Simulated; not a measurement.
# Au2F6, r2SCAN with spin-orbit coupling: a self-consistent calculation at fixed positions

Program: an electronic-structure code (development build), plane waves with its own PAW datasets. The cell is a known structure type with other elements put in, at an estimated volume. It was generated, and needn't be a real material.

## Input

Lengths are in Å, energies in eV and positions fractional. Keys for the starting density, mixing and convergence are left out.

```yaml
crystal:
  lattice:
    - [0.0, -2.827094, 4.166378]
    - [2.290925, -1.656525, -4.166378]
    - [3.242024, 1.656525, 4.166378]
  atoms:
    - { symbol: Au, position: [0.0, 0.0, 0.0] }
    - { symbol: Au, position: [0.5, 0.5, 0.5] }
    - { symbol: F, position: [0.417, 0.917, 0.75] }
    - { symbol: F, position: [0.083, 0.25, 0.75] }
    - { symbol: F, position: [0.75, 0.583, 0.75] }
    - { symbol: F, position: [0.583, 0.083, 0.25] }
    - { symbol: F, position: [0.917, 0.75, 0.25] }
    - { symbol: F, position: [0.25, 0.417, 0.25] }
kpoints:
  mp_grid: { grid: [4, 4, 4], shift: [0.0, 0.0, 0.0] }
magnetization:
  noncollinear: true
  spin_orbit: true
scf:
  occupations: { method: fermi_dirac, width: 0.0318 }
hamiltonian:
  pseudopotentials: { kind: paw_fr }
  xc: r2scan
basis:
  ecutwfc: 500
```

## Result

- Free energy: -31125.7916 eV per cell, -3890.7239 eV per atom (its zero depends on the PAW datasets)
- Energy extrapolated to zero smearing: -31125.7817 eV per cell
- Valence electrons: 80
- k-points at the start of the run: 64 (the crystal's symmetry wasn't imposed)
- Spin: spinor wavefunctions, with every site's spin moment under 0.01 μB

Electrons near each atom are the smooth valence density's integral over a sphere (radii in Å: Au 1.40, F 0.96). The spheres may overlap, only waves up to 11 Å⁻¹ are summed, and the values aren't ionic charges.

| Atom | Electrons |
|---|---|
| Au 1 | 17.94 |
| Au 2 | 17.94 |
| F 3 | 6.71 |
| F 4 | 6.71 |
| F 5 | 6.71 |
| F 6 | 6.71 |
| F 7 | 6.71 |
| F 8 | 6.71 |

Long-wave Fourier components of the smooth valence density, as the integral over the cell of the density times exp(-iG·r), in electrons:

| h k l | d, Å | Re | Im |
|---|---|---|---|
| 1 0 1 | 3.710 | 26.6 | 0.00 |
| 1 -1 0 | 3.710 | 26.6 | 0.00 |
| 0 1 -1 | 3.710 | 26.6 | 0.00 |
| 1 0 -1 | 2.744 | 21.3 | 0.00 |
| 0 1 1 | 2.744 | 21.3 | 0.00 |
| 1 -1 2 | 2.744 | 21.3 | 0.00 |
| 1 1 0 | 2.518 | 4.92 | 0.00 |
| 2 -1 1 | 2.518 | 4.92 | 0.00 |
| 1 -2 1 | 2.518 | 4.92 | 0.00 |
| 0 0 2 | 2.354 | -9.73 | 0.00 |
| 2 -1 0 | 2.220 | 22.9 | 0.00 |
| 1 1 -1 | 2.220 | -22.9 | 0.00 |
| 1 1 1 | 2.220 | 22.9 | 0.00 |
| 2 -1 2 | 2.220 | -22.9 | 0.00 |

A later search on this cell and these settings reached a state 35 meV per atom lower, so the state above isn't the ground state.
